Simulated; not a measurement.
# Si4Ta4Ir4, PBE with spin-orbit coupling: a self-consistent calculation at fixed positions

Program: an electronic-structure code (development build), plane waves with its own PAW datasets. The cell matches entry 7222613 of the Crystallography Open Database, at 1.013 times its volume per atom.

## Input

Lengths are in Å, energies in eV and positions fractional. Keys for the starting density, mixing and convergence are left out.

```yaml
crystal:
  lattice:
    - [6.409291, 0.0, 0.0]
    - [0.0, 3.80363, 0.0]
    - [0.0, 0.0, 7.299908]
  atoms:
    - { symbol: Si, position: [0.7327, 0.25, 0.3772] }
    - { symbol: Si, position: [0.7673, 0.75, 0.8772] }
    - { symbol: Si, position: [0.2327, 0.25, 0.1228] }
    - { symbol: Si, position: [0.2673, 0.75, 0.6228] }
    - { symbol: Ta, position: [0.97618, 0.25, 0.6721] }
    - { symbol: Ta, position: [0.52382, 0.75, 0.1721] }
    - { symbol: Ta, position: [0.47618, 0.25, 0.8279] }
    - { symbol: Ta, position: [0.02382, 0.75, 0.3279] }
    - { symbol: Ir, position: [0.35459, 0.25, 0.43558] }
    - { symbol: Ir, position: [0.14541, 0.75, 0.93558] }
    - { symbol: Ir, position: [0.85459, 0.25, 0.06442] }
    - { symbol: Ir, position: [0.64541, 0.75, 0.56442] }
kpoints:
  mp_grid: { grid: [3, 5, 3], shift: [0.0, 0.5, 0.5] }
magnetization:
  noncollinear: true
  spin_orbit: true
scf:
  occupations: { method: fermi_dirac }
hamiltonian:
  pseudopotentials: { kind: paw_fr }
  xc: pbe
basis:
  ecutwfc: 420
```

## Result

- Free energy: -90240.8374 eV per cell, -7520.0698 eV per atom (its zero depends on the PAW datasets)
- Energy extrapolated to zero smearing: -90240.7787 eV per cell
- Valence electrons: 136
- k-points at the start of the run: 12
- Spin: spinor wavefunctions, with every site's spin moment under 0.01 μB

Electrons near each atom are the smooth valence density's integral over a sphere (radii in Å: Si 1.40, Ta 1.40, Ir 1.40). The spheres may overlap, only waves up to 11 Å⁻¹ are summed, and the values aren't ionic charges.

| Atom | Electrons |
|---|---|
| Si 1 | 4.26 |
| Si 2 | 4.26 |
| Si 3 | 4.26 |
| Si 4 | 4.26 |
| Ta 5 | 11.19 |
| Ta 6 | 11.19 |
| Ta 7 | 11.19 |
| Ta 8 | 11.19 |
| Ir 9 | 16.38 |
| Ir 10 | 16.38 |
| Ir 11 | 16.38 |
| Ir 12 | 16.38 |

Long-wave Fourier components of the smooth valence density, as its integral over the cell times exp(-iG·r), in electrons:

| h k l | d, Å | Re | Im |
|---|---|---|---|
| 1 0 1 | 4.816 | 13.3 | 0.00 |
| 1 0 -1 | 4.816 | 13.3 | 0.00 |
| 0 0 2 | 3.650 | 14.8 | 0.00 |
| 0 1 1 | 3.373 | 4.66 | 0.00 |
| 0 1 -1 | 3.373 | -4.66 | 0.00 |
| 2 0 0 | 3.205 | 11.0 | 0.00 |
| 1 0 2 | 3.172 | 22.5 | 0.00 |
| 1 0 -2 | 3.172 | -22.5 | 0.00 |
| 1 1 1 | 2.985 | 23.9 | 0.00 |
| 1 1 -1 | 2.985 | 23.9 | 0.00 |
| 1 -1 1 | 2.985 | -23.9 | 0.00 |
| 1 -1 -1 | 2.985 | -23.9 | 0.00 |
| 2 0 1 | 2.934 | 7.65 | 0.00 |
| 2 0 -1 | 2.934 | -7.65 | 0.00 |

This state isn't known to be the ground state.
